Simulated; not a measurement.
# Li2P2S5, r2SCAN: a self-consistent calculation at fixed positions

Program: an electronic-structure code (development build), plane waves with its own PAW datasets. The cell is a crystal's, with a point defect. It was generated, and needn't be a real material.

## Input

Lengths are in Å, energies in eV and positions fractional. Keys for the starting density, mixing and convergence are left out.

```yaml
crystal:
  lattice:
    - [5.674814, 3.575321, 0.137071]
    - [5.611295, -3.474558, -0.158713]
    - [3.86435, -0.189632, -5.5822]
  atoms:
    - { symbol: Li, position: [0.234285, 0.76617, 0.992513] }
    - { symbol: Li, position: [0.762156, 0.252843, 0.9855] }
    - { symbol: P, position: [0.168426, 0.146476, 0.418369] }
    - { symbol: P, position: [0.843825, 0.842786, 0.588936] }
    - { symbol: S, position: [0.78416, 0.203106, 0.502309] }
    - { symbol: S, position: [0.219251, 0.780279, 0.492267] }
    - { symbol: S, position: [0.181109, 0.210843, 0.676568] }
    - { symbol: S, position: [0.793208, 0.810236, 0.319738] }
    - { symbol: S, position: [0.339485, 0.306097, 0.055032] }
kpoints:
  mp_grid: { grid: [3, 4, 3], shift: [0.0, 0.0, 0.5] }
magnetization:
  spin_polarized: false
scf:
  occupations: { method: fermi_dirac }
  lower_state_search: "off"
hamiltonian:
  pseudopotentials: { kind: paw }
  xc: r2scan
basis:
  ecutwfc: 500
```

## Result

- Free energy: -6462.6521 eV per cell, -718.0725 eV per atom (its zero depends on the PAW datasets)
- Energy extrapolated to zero smearing: -6462.6520 eV per cell
- Valence electrons: 46
- k-points at the start of the run: 19
- Spin: not polarised

Electrons near each atom are the smooth valence density's integral over a sphere (radii in Å: Li 1.40, P 1.39, S 1.32). The spheres may overlap, only waves up to 11 Å⁻¹ are summed, and the values aren't ionic charges.

| Atom | Electrons |
|---|---|
| Li 1 | 2.39 |
| Li 2 | 2.44 |
| P 3 | 5.18 |
| P 4 | 4.97 |
| S 5 | 5.49 |
| S 6 | 5.46 |
| S 7 | 5.41 |
| S 8 | 5.36 |
| S 9 | 5.37 |

Long-wave Fourier components of the smooth valence density, as its integral over the cell times exp(-iG·r), in electrons:

| h k l | d, Å | Re | Im |
|---|---|---|---|
| 1 0 0 | 5.772 | 6.96 | -3.83 |
| 0 0 1 | 5.561 | -10.5 | -1.39 |
| 0 1 0 | 5.440 | 7.80 | -4.25 |
| 1 1 1 | 5.379 | 1.54 | 4.29 |
| 0 1 1 | 5.019 | -3.93 | -4.07 |
| 1 0 1 | 4.751 | -4.61 | -1.83 |
| 1 1 0 | 4.627 | 0.93 | 3.64 |
| 1 0 -1 | 3.527 | -7.98 | -3.85 |
| 1 -1 0 | 3.516 | 4.55 | 0.04 |
| 1 1 2 | 3.388 | 12.7 | 3.88 |
| 2 1 1 | 3.344 | 4.86 | -1.11 |
| 1 2 1 | 3.290 | 3.77 | -0.36 |
| 0 1 -1 | 3.287 | -7.65 | -2.75 |
| 1 -1 -1 | 3.088 | -1.05 | -0.23 |

This state isn't known to be the ground state.
